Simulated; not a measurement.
# Ti4O6, r2SCAN: a self-consistent calculation at fixed positions

Program: an electronic-structure code (development build), plane waves with its own PAW datasets. The cell is strained, with displaced atoms. It was generated, and needn't be a real material.

## Input

Lengths are in Å, energies in eV and positions fractional. Keys for the starting density, mixing and convergence are left out.

```yaml
crystal:
  lattice:
    - [5.4657593, -0.05596064, -0.08295657]
    - [2.94361413, 4.67359358, -0.10139499]
    - [2.90893912, 1.58059052, 4.25581998]
  atoms:
    - { symbol: Ti, position: [0.09629886, 0.09981668, 0.10030549] }
    - { symbol: Ti, position: [0.39829198, 0.4003945, 0.40424378] }
    - { symbol: Ti, position: [0.90224603, 0.9018789, 0.89838697] }
    - { symbol: Ti, position: [0.60379985, 0.60399899, 0.59516475] }
    - { symbol: O, position: [0.70235836, 0.79307109, 0.25679369] }
    - { symbol: O, position: [0.25587707, 0.69981492, 0.79909613] }
    - { symbol: O, position: [0.8044697, 0.24123673, 0.70492157] }
    - { symbol: O, position: [0.30245943, 0.19862368, 0.74748811] }
    - { symbol: O, position: [0.7496423, 0.30199365, 0.19257002] }
    - { symbol: O, position: [0.19224041, 0.75423881, 0.30628967] }
kpoints:
  mp_grid: { grid: [4, 4, 4], shift: [0.0, 0.0, 0.5] }
magnetization:
  spin_polarized: false
scf:
  occupations: { method: fermi_dirac, width: 0.0323 }
  lower_state_search: "off"
hamiltonian:
  pseudopotentials: { kind: paw }
  xc: r2scan
basis:
  ecutwfc: 500
```

## Result

- Free energy: -13422.7195 eV per cell, -1342.2719 eV per atom (its zero depends on the PAW datasets)
- Energy extrapolated to zero smearing: -13422.7188 eV per cell
- Valence electrons: 84
- k-points at the start of the run: 32
- Spin: not polarised

Electrons near each atom are the smooth valence density's integral over a sphere (radii in Å: Ti 1.40, O 0.95). The spheres may overlap, only waves up to 11 Å⁻¹ are summed, and the values aren't ionic charges.

| Atom | Electrons |
|---|---|
| Ti 1 | 14.83 |
| Ti 2 | 14.72 |
| Ti 3 | 14.80 |
| Ti 4 | 14.89 |
| O 5 | 6.33 |
| O 6 | 6.24 |
| O 7 | 6.22 |
| O 8 | 6.29 |
| O 9 | 6.24 |
| O 10 | 6.20 |

Long-wave Fourier components of the smooth valence density, as the integral over the cell of the density times exp(-iG·r), in electrons:

| h k l | d, Å | Re | Im |
|---|---|---|---|
| 1 1 1 | 4.509 | 0.74 | -0.11 |
| 0 1 0 | 4.425 | 0.39 | 0.23 |
| 1 0 0 | 4.368 | 0.56 | 0.24 |
| 0 0 1 | 4.319 | -0.52 | 0.24 |
| 1 1 0 | 3.842 | 20.0 | -0.20 |
| 0 1 1 | 3.802 | 20.0 | -0.36 |
| 1 0 1 | 3.796 | 20.2 | 0.06 |
| 1 2 1 | 2.761 | -29.6 | 0.23 |
| 2 1 1 | 2.732 | -29.2 | 0.21 |
| 1 1 2 | 2.693 | -28.6 | 0.09 |
| 1 -1 0 | 2.680 | 18.2 | 0.07 |
| 0 1 -1 | 2.671 | 17.4 | -1.28 |
| 1 0 -1 | 2.647 | 17.4 | 0.56 |
| 2 2 1 | 2.356 | 0.30 | -0.42 |

This state isn't known to be the ground state.
